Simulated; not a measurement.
# Cu8Tb8, PBE: a self-consistent calculation at fixed positions

Program: an electronic-structure code (development build), plane waves with its own PAW datasets. The cell is disordered. It was generated, and needn't be a real material.

## Input

Lengths are in Å, energies in eV and positions fractional. Keys for the starting density, mixing and convergence are left out.

```yaml
crystal:
  lattice:
    - [6.587985, 1.67375, -1.284329]
    - [0.930681, 8.723489, -0.633639]
    - [-0.46675, -0.055345, 6.656415]
  atoms:
    - { symbol: Cu, position: [0.970193, 0.122097, 0.148398] }
    - { symbol: Cu, position: [0.8885, 0.856644, 0.867793] }
    - { symbol: Cu, position: [0.097196, 0.818383, 0.604181] }
    - { symbol: Cu, position: [0.328245, 0.241625, 0.670965] }
    - { symbol: Cu, position: [0.711147, 0.29365, 0.34663] }
    - { symbol: Cu, position: [0.198217, 0.832025, 0.189436] }
    - { symbol: Cu, position: [0.581778, 0.172449, 0.014105] }
    - { symbol: Cu, position: [0.44118, 0.800222, 0.537286] }
    - { symbol: Tb, position: [0.718528, 0.437107, 0.986906] }
    - { symbol: Tb, position: [0.627394, 0.022474, 0.463639] }
    - { symbol: Tb, position: [0.882474, 0.712745, 0.22955] }
    - { symbol: Tb, position: [0.985781, 0.157663, 0.727035] }
    - { symbol: Tb, position: [0.351234, 0.507329, 0.47914] }
    - { symbol: Tb, position: [0.432744, 0.906664, 0.947313] }
    - { symbol: Tb, position: [0.23314, 0.51681, 0.983088] }
    - { symbol: Tb, position: [0.83669, 0.540135, 0.602715] }
kpoints:
  mp_grid: { grid: [3, 3, 3], shift: [0.0, 0.5, 0.5] }
magnetization:
  spin_polarized: false
scf:
  occupations: { method: fermi_dirac }
  lower_state_search: "off"
hamiltonian:
  pseudopotentials: { kind: paw }
  xc: pbe
basis:
  ecutwfc: 420
```

## Result

- Free energy: -132508.6648 eV per cell, -8281.7916 eV per atom (its zero depends on the PAW datasets)
- Energy extrapolated to zero smearing: -132505.5431 eV per cell
- Valence electrons: 304
- k-points at the start of the run: 14
- Spin: not polarised

Electrons near each atom are the smooth valence density's integral over a sphere (radii in Å: Cu 1.40, Tb 1.40). The spheres may overlap, only waves up to 11 Å⁻¹ are summed, and the values aren't ionic charges.

| Atom | Electrons |
|---|---|
| Cu 1 | 18.40 |
| Cu 2 | 18.44 |
| Cu 3 | 18.56 |
| Cu 4 | 18.43 |
| Cu 5 | 18.62 |
| Cu 6 | 18.52 |
| Cu 7 | 18.50 |
| Cu 8 | 18.52 |
| Tb 9 | 17.00 |
| Tb 10 | 16.89 |
| Tb 11 | 17.07 |
| Tb 12 | 16.95 |
| Tb 13 | 16.94 |
| Tb 14 | 16.91 |
| Tb 15 | 16.95 |
| Tb 16 | 16.95 |

Long-wave Fourier components of the smooth valence density, as its integral over the cell times exp(-iG·r), in electrons:

| h k l | d, Å | Re | Im |
|---|---|---|---|
| 0 1 0 | 8.226 | 20.7 | 9.43 |
| 0 0 1 | 6.454 | -0.51 | 9.35 |
| 1 0 0 | 6.282 | 5.99 | 10.0 |
| 1 1 0 | 6.110 | 36.0 | 20.4 |
| 1 0 -1 | 5.161 | -4.36 | 7.93 |
| 0 1 1 | 5.084 | 14.3 | -9.86 |
| 0 1 -1 | 5.071 | 6.60 | -14.8 |
| 1 1 -1 | 5.058 | 0.24 | 37.8 |
| 1 -1 0 | 4.325 | -26.8 | -21.8 |
| 1 2 0 | 4.160 | 4.76 | -13.1 |
| 0 2 0 | 4.113 | -23.9 | 17.6 |
| 1 0 1 | 4.044 | 31.3 | 10.0 |
| 1 1 1 | 4.000 | 8.69 | -23.9 |
| 1 -1 -1 | 3.905 | 5.08 | -37.5 |

This state isn't known to be the ground state.
